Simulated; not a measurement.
# In3Ho, PBE: a self-consistent calculation at fixed positions

Program: an electronic-structure code (development build), plane waves with its own PAW datasets. The cell matches entry 1523780 of the Crystallography Open Database, at 0.987 times its volume per atom.

## Input

Lengths are in Å, energies in eV and positions fractional. Keys for the starting density, mixing and convergence are left out.

```yaml
crystal:
  lattice:
    - [4.553305, 0.0, 0.0]
    - [0.0, 4.553305, 0.0]
    - [0.0, 0.0, 4.553305]
  atoms:
    - { symbol: In, position: [0.0, 0.5, 0.5] }
    - { symbol: In, position: [0.5, 0.0, 0.5] }
    - { symbol: In, position: [0.5, 0.5, 0.0] }
    - { symbol: Ho, position: [0.0, 0.0, 0.0] }
kpoints:
  mp_grid: { grid: [4, 4, 4], shift: [0.5, 0.5, 0.5] }
magnetization:
  spin_polarized: false
scf:
  occupations: { method: fermi_dirac }
  lower_state_search: "off"
hamiltonian:
  pseudopotentials: { kind: paw }
  xc: pbe
basis:
  ecutwfc: 420
```

## Result

- Free energy: -28112.1647 eV per cell, -7028.0412 eV per atom (its zero depends on the PAW datasets)
- Energy extrapolated to zero smearing: -28111.8249 eV per cell
- Valence electrons: 60
- k-points at the start of the run: 4
- Spin: not polarised

Electrons near each atom are the smooth valence density's integral over a sphere (radii in Å: In 1.40, Ho 1.40). The spheres may overlap, only waves up to 11 Å⁻¹ are summed, and the values aren't ionic charges.

| Atom | Electrons |
|---|---|
| In 1 | 11.51 |
| In 2 | 11.51 |
| In 3 | 11.51 |
| Ho 4 | 19.03 |

Long-wave Fourier components of the smooth valence density, as its integral over the cell times exp(-iG·r), in electrons:

| h k l | d, Å | Re | Im |
|---|---|---|---|
| 0 0 1 | 4.553 | 6.95 | 0.00 |
| 0 1 0 | 4.553 | 6.95 | 0.00 |
| 1 0 0 | 4.553 | 6.95 | 0.00 |
| 0 1 1 | 3.220 | 6.14 | 0.00 |
| 0 1 -1 | 3.220 | 6.14 | 0.00 |
| 1 0 1 | 3.220 | 6.14 | 0.00 |
| 1 0 -1 | 3.220 | 6.14 | 0.00 |
| 1 1 0 | 3.220 | 6.14 | 0.00 |
| 1 -1 0 | 3.220 | 6.14 | 0.00 |
| 1 1 1 | 2.629 | 32.2 | 0.00 |
| 1 1 -1 | 2.629 | 32.2 | 0.00 |
| 1 -1 1 | 2.629 | 32.2 | 0.00 |
| 1 -1 -1 | 2.629 | 32.2 | 0.00 |
| 0 0 2 | 2.277 | 27.7 | 0.00 |

This state isn't known to be the ground state.
